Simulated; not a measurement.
# C4Nd2, PBE: a self-consistent calculation at fixed positions

Program: an electronic-structure code (development build), plane waves with its own PAW datasets. The cell is strained, with displaced atoms. It was generated, and needn't be a real material.

## Input

Lengths are in Å, energies in eV and positions fractional. Keys for the starting density, mixing and convergence are left out.

```yaml
crystal:
  lattice:
    - [-1.933815, 5.794736, 3.214599]
    - [3.849106, 0.000585, -0.012123]
    - [1.934985, 1.954986, -3.25588]
  atoms:
    - { symbol: C, position: [0.172681, 0.369667, 0.432578] }
    - { symbol: C, position: [0.687487, 0.360875, 0.901258] }
    - { symbol: C, position: [0.306371, 0.594346, 0.122792] }
    - { symbol: C, position: [0.772608, 0.581801, 0.61969] }
    - { symbol: Nd, position: [0.006564, 0.024056, 0.977616] }
    - { symbol: Nd, position: [0.50173, 0.003432, 0.491288] }
kpoints:
  mp_grid: { grid: [3, 5, 5], shift: [0.0, 0.5, 0.0] }
magnetization:
  spin_polarized: false
scf:
  occupations: { method: fermi_dirac }
  lower_state_search: "off"
hamiltonian:
  pseudopotentials: { kind: paw }
  xc: pbe
basis:
  ecutwfc: 420
```

## Result

- Free energy: -15662.6485 eV per cell, -2610.4414 eV per atom (its zero depends on the PAW datasets)
- Energy extrapolated to zero smearing: -15662.1296 eV per cell
- Valence electrons: 44
- k-points at the start of the run: 38
- Spin: not polarised

Electrons near each atom are the smooth valence density's integral over a sphere (radii in Å: C 1.06, Nd 1.40). The spheres may overlap, only waves up to 11 Å⁻¹ are summed, and the values aren't ionic charges.

| Atom | Electrons |
|---|---|
| C 1 | 3.92 |
| C 2 | 4.44 |
| C 3 | 3.87 |
| C 4 | 4.42 |
| Nd 5 | 11.52 |
| Nd 6 | 11.48 |

Long-wave Fourier components of the smooth valence density, as its integral over the cell times exp(-iG·r), in electrons:

| h k l | d, Å | Re | Im |
|---|---|---|---|
| 1 0 0 | 6.620 | -0.46 | -0.05 |
| 0 0 1 | 3.790 | -0.40 | 1.19 |
| 1 0 1 | 3.341 | 6.05 | 1.29 |
| 0 1 1 | 3.340 | 0.94 | -0.47 |
| 1 -1 0 | 3.330 | -0.06 | 0.97 |
| 1 -1 -1 | 3.318 | 5.99 | -1.12 |
| 2 0 0 | 3.310 | 6.88 | -2.35 |
| 0 1 0 | 3.300 | 6.73 | -2.43 |
| 1 0 -1 | 3.239 | 16.6 | -1.25 |
| 1 1 1 | 2.731 | 20.0 | 0.90 |
| 2 -1 0 | 2.730 | 20.1 | 0.78 |
| 2 -1 -1 | 2.695 | 0.09 | -1.53 |
| 1 1 0 | 2.681 | 0.31 | -1.51 |
| 2 0 1 | 2.538 | 0.84 | 0.25 |

This state isn't known to be the ground state.
